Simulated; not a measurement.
# Mg2Na2As2, a composed functional: a self-consistent calculation at fixed positions

Program: an electronic-structure code (development build), plane waves with its own PAW datasets. The cell is a slab in vacuum. It was generated, and needn't be a real material.

## Input

Lengths are in Å, energies in eV and positions fractional. Keys for the starting density, mixing and convergence are left out.

```yaml
crystal:
  lattice:
    - [4.656249, 0.0, 0.0]
    - [0.082458, 6.87121, 0.0]
    - [0.0, 0.0, 15.833695]
  atoms:
    - { symbol: Mg, position: [0.986602, 0.960138, 0.212498] }
    - { symbol: Mg, position: [0.478364, 0.02579, 0.059173] }
    - { symbol: Na, position: [0.009447, 0.644006, 0.089504] }
    - { symbol: Na, position: [0.437138, 0.327147, 0.188584] }
    - { symbol: As, position: [0.015886, 0.195808, 0.055412] }
    - { symbol: As, position: [0.436541, 0.760549, 0.193293] }
kpoints:
  mp_grid: { grid: [4, 3, 1], shift: [0.0, 0.0, 0.0] }
magnetization:
  spin_polarized: false
scf:
  occupations: { method: fermi_dirac }
  lower_state_search: "off"
hamiltonian:
  pseudopotentials: { kind: paw }
  xc:
    exchange: { pbe: { weight: 1.0, kappa: 1.013, mu: 0.147 } }
    correlation: pbe
basis:
  ecutwfc: 420
```

## Result

- Free energy: -16425.5596 eV per cell, -2737.5933 eV per atom (its zero depends on the PAW datasets)
- Energy extrapolated to zero smearing: -16425.5535 eV per cell
- Valence electrons: 68
- k-points at the start of the run: 7
- Spin: not polarised

Electrons near each atom are the smooth valence density's integral over a sphere (radii in Å: Mg 1.40, Na 1.40, As 1.40). The spheres may overlap, only waves up to 11 Å⁻¹ are summed, and the values aren't ionic charges.

| Atom | Electrons |
|---|---|
| Mg 1 | 8.83 |
| Mg 2 | 8.93 |
| Na 3 | 8.28 |
| Na 4 | 8.24 |
| As 5 | 13.99 |
| As 6 | 14.03 |

Long-wave Fourier components of the smooth valence density, as its integral over the cell times exp(-iG·r), in electrons:

| h k l | d, Å | Re | Im |
|---|---|---|---|
| 0 0 1 | 15.834 | 41.3 | -44.9 |
| 0 0 2 | 7.917 | -3.70 | -42.4 |
| 0 1 0 | 6.871 | 14.3 | 0.78 |
| 0 1 1 | 6.303 | 16.1 | -13.5 |
| 0 1 -1 | 6.303 | 2.22 | 2.13 |
| 0 0 3 | 5.278 | -15.1 | -11.1 |
| 0 1 2 | 5.189 | 3.41 | -20.9 |
| 0 1 -2 | 5.189 | 0.73 | -8.80 |
| 1 0 0 | 4.656 | 1.55 | -10.1 |
| 1 0 1 | 4.467 | -1.80 | -1.14 |
| 1 0 -1 | 4.467 | 13.6 | -9.32 |
| 0 1 3 | 4.186 | -6.68 | -14.1 |
| 0 1 -3 | 4.186 | 13.3 | -11.6 |
| 1 0 2 | 4.013 | 6.13 | 2.42 |

This state isn't known to be the ground state.
